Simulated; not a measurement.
# RhMn3N, a composed functional: a self-consistent calculation at fixed positions

Program: an electronic-structure code (development build), plane waves with its own PAW datasets. The cell is strained, with displaced atoms. It was generated, and needn't be a real material.

## Input

Lengths are in Å, energies in eV and positions fractional. Keys for the starting density, mixing and convergence are left out.

```yaml
crystal:
  lattice:
    - [3.983892, 0.006326, -0.023531]
    - [0.006326, 3.992031, 0.024914]
    - [-0.023531, 0.024914, 4.022732]
  atoms:
    - { symbol: Rh, position: [0.994306, 0.008593, 0.002794], spin: 1.0 }
    - { symbol: Mn, position: [0.001731, 0.497617, 0.506556], spin: 4.5 }
    - { symbol: Mn, position: [0.497094, 0.989841, 0.500238], spin: 4.5 }
    - { symbol: Mn, position: [0.509873, 0.492294, 0.986871], spin: 4.5 }
    - { symbol: "N", position: [0.515845, 0.504053, 0.492556] }
kpoints:
  mp_grid: { grid: [5, 5, 5], shift: [0, 0, 0] }
magnetization:
  spin_polarized: true
scf:
  occupations: { method: gaussian, width: 0.0627 }
hamiltonian:
  pseudopotentials: { kind: paw }
  xc: { preset: r2scan0, exx: 0.093 }
basis:
  ecutwfc: 500
```

## Result

- Free energy: -18511.9840 eV per cell, -3702.3968 eV per atom (its zero depends on the PAW datasets)
- Energy extrapolated to zero smearing: -18511.9840 eV per cell
- Valence electrons: 67
- k-points at the start of the run: 63
- Spin: collinear
- Total spin moment of the cell: about 4.0 μB

Electrons near each atom are the smooth valence density's integral over a sphere (radii in Å: Rh 1.40, Mn 1.40, N 1.02). The spheres may overlap, only waves up to 11 Å⁻¹ are summed, and the values aren't ionic charges. The spin moments are the program's own, from other spheres that don't overlap.

| Atom | Electrons | Spin moment, μB |
|---|---|---|
| Rh 1 | 16.29 | 0.17 |
| Mn 2 | 14.62 | 3.39 |
| Mn 3 | 14.61 | -3.42 |
| Mn 4 | 14.56 | 3.47 |
| N 5 | 5.17 | -0.05 |

Long-wave Fourier components of the smooth valence density, as its integral over the cell times exp(-iG·r), in electrons:

| h k l | d, Å | Re | Im |
|---|---|---|---|
| 0 0 1 | 4.022 | -2.88 | 1.09 |
| 0 1 0 | 3.992 | -2.88 | -0.60 |
| 1 0 0 | 3.984 | -2.81 | 1.27 |
| 0 1 1 | 2.851 | 3.60 | -2.87 |
| 1 0 -1 | 2.847 | 3.59 | 1.40 |
| 1 1 0 | 2.824 | 3.47 | -1.61 |
| 0 1 -1 | 2.816 | 3.45 | -0.38 |
| 1 -1 0 | 2.815 | 3.35 | 0.29 |
| 1 0 1 | 2.814 | 3.46 | 0.49 |
| 1 -1 -1 | 2.325 | 31.1 | -0.70 |
| 1 1 1 | 2.312 | 31.1 | 0.89 |
| 1 1 -1 | 2.311 | 31.1 | 0.73 |
| 1 -1 1 | 2.288 | 30.8 | -0.55 |
| 0 0 2 | 2.011 | 31.5 | 0.57 |

This state isn't known to be the ground state.
